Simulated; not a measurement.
# Cu5Dy, r2SCAN: a self-consistent calculation at fixed positions

Program: an electronic-structure code (development build), plane waves with its own PAW datasets. The cell matches entry 1524135 of the Crystallography Open Database, at 1.035 times its volume per atom.

## Input

Lengths are in Å, energies in eV and positions fractional. Keys for the starting density, mixing and convergence are left out.

```yaml
crystal:
  lattice:
    - [0.0, 3.554136, 3.554136]
    - [3.554136, 0.0, 3.554136]
    - [3.554136, 3.554136, 0.0]
  atoms:
    - { symbol: Cu, position: [0.625, 0.625, 0.625] }
    - { symbol: Cu, position: [0.125, 0.625, 0.625] }
    - { symbol: Cu, position: [0.625, 0.625, 0.125] }
    - { symbol: Cu, position: [0.625, 0.125, 0.625] }
    - { symbol: Dy, position: [0.0, 0.0, 0.0] }
    - { symbol: Cu, position: [0.25, 0.25, 0.25] }
kpoints:
  mp_grid: { grid: [5, 5, 5], shift: [0.0, 0.0, 0.0] }
magnetization:
  spin_polarized: false
scf:
  occupations: { method: methfessel_paxton, width: 0.1835 }
  lower_state_search: "off"
hamiltonian:
  pseudopotentials: { kind: paw }
  xc: r2scan
basis:
  ecutwfc: 500
```

## Result

- Free energy: -43769.8277 eV per cell, -7294.9713 eV per atom (its zero depends on the PAW datasets)
- Energy extrapolated to zero smearing: -43769.8189 eV per cell
- Valence electrons: 115
- k-points at the start of the run: 10
- Spin: not polarised

Electrons near each atom are the smooth valence density's integral over a sphere (radii in Å: Cu 1.40, Dy 1.40). The spheres may overlap, only waves up to 11 Å⁻¹ are summed, and the values aren't ionic charges.

| Atom | Electrons |
|---|---|
| Cu 1 | 18.63 |
| Cu 2 | 18.63 |
| Cu 3 | 18.63 |
| Cu 4 | 18.63 |
| Dy 5 | 17.78 |
| Cu 6 | 18.14 |

Long-wave Fourier components of the smooth valence density, as its integral over the cell times exp(-iG·r), in electrons:

| h k l | d, Å | Re | Im |
|---|---|---|---|
| 0 1 0 | 4.104 | -7.94 | 6.76 |
| 1 0 0 | 4.104 | -7.94 | 6.76 |
| 0 0 1 | 4.104 | -7.94 | 6.76 |
| 1 1 1 | 4.104 | -7.94 | -6.76 |
| 1 1 0 | 3.554 | -1.59 | 0.00 |
| 0 1 1 | 3.554 | -1.59 | 0.00 |
| 1 0 1 | 3.554 | -1.59 | 0.00 |
| 1 -1 0 | 2.513 | 24.3 | 0.00 |
| 0 1 -1 | 2.513 | 24.3 | 0.00 |
| 1 0 -1 | 2.513 | 24.3 | 0.00 |
| 1 2 1 | 2.513 | 24.3 | 0.00 |
| 2 1 1 | 2.513 | 24.3 | 0.00 |
| 1 1 2 | 2.513 | 24.3 | 0.00 |
| 1 -1 1 | 2.143 | 26.3 | -28.9 |

A later search on this cell and these settings reached a state 47 meV per atom lower, so the state above isn't the ground state.
